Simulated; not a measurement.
# Ge4Te4, PBE: a self-consistent calculation at fixed positions

Program: an electronic-structure code (development build), plane waves with its own PAW datasets. The cell matches entry 2108392 of the Crystallography Open Database, at 1.028 times its volume per atom.

## Input

Lengths are in Å, energies in eV and positions fractional. Keys for the starting density, mixing and convergence are left out.

```yaml
crystal:
  lattice:
    - [7.437932, 0.0, 0.0]
    - [0.0, 3.961615, 0.0]
    - [0.0, 0.0, 5.751301]
  atoms:
    - { symbol: Ge, position: [0.0703, 0.25, 0.8267] }
    - { symbol: Ge, position: [0.4297, 0.75, 0.3267] }
    - { symbol: Ge, position: [0.5703, 0.25, 0.6733] }
    - { symbol: Ge, position: [0.9297, 0.75, 0.1733] }
    - { symbol: Te, position: [0.1716, 0.25, 0.37428] }
    - { symbol: Te, position: [0.3284, 0.75, 0.87428] }
    - { symbol: Te, position: [0.6716, 0.25, 0.12572] }
    - { symbol: Te, position: [0.8284, 0.75, 0.62572] }
kpoints:
  mp_grid: { grid: [3, 5, 3], shift: [0.5, 0.5, 0.5] }
magnetization:
  spin_polarized: false
scf:
  occupations: { method: fermi_dirac }
  lower_state_search: "off"
hamiltonian:
  pseudopotentials: { kind: paw }
  xc: pbe
basis:
  ecutwfc: 420
```

## Result

- Free energy: -45098.0997 eV per cell, -5637.2625 eV per atom (its zero depends on the PAW datasets)
- Energy extrapolated to zero smearing: -45098.0887 eV per cell
- Valence electrons: 120
- k-points at the start of the run: 12
- Spin: not polarised

Electrons near each atom are the smooth valence density's integral over a sphere (radii in Å: Ge 1.40, Te 1.40). The spheres may overlap, only waves up to 11 Å⁻¹ are summed, and the values aren't ionic charges.

| Atom | Electrons |
|---|---|
| Ge 1 | 12.86 |
| Ge 2 | 12.86 |
| Ge 3 | 12.86 |
| Ge 4 | 12.86 |
| Te 5 | 14.21 |
| Te 6 | 14.21 |
| Te 7 | 14.21 |
| Te 8 | 14.21 |

Long-wave Fourier components of the smooth valence density, as its integral over the cell times exp(-iG·r), in electrons:

| h k l | d, Å | Re | Im |
|---|---|---|---|
| 1 0 1 | 4.550 | 3.01 | 0.00 |
| 1 0 -1 | 4.550 | 3.01 | 0.00 |
| 2 0 0 | 3.719 | 2.85 | 0.00 |
| 0 1 1 | 3.263 | 7.12 | 0.00 |
| 0 1 -1 | 3.263 | -7.12 | 0.00 |
| 2 0 1 | 3.123 | 3.95 | 0.00 |
| 2 0 -1 | 3.123 | -3.95 | 0.00 |
| 1 1 1 | 2.988 | 15.6 | 0.00 |
| 1 1 -1 | 2.988 | 15.6 | 0.00 |
| 1 -1 1 | 2.988 | -15.6 | 0.00 |
| 1 -1 -1 | 2.988 | -15.6 | 0.00 |
| 0 0 2 | 2.876 | -21.8 | 0.00 |
| 2 1 0 | 2.711 | -56.5 | 0.00 |
| 2 -1 0 | 2.711 | 56.5 | 0.00 |

This state isn't known to be the ground state.
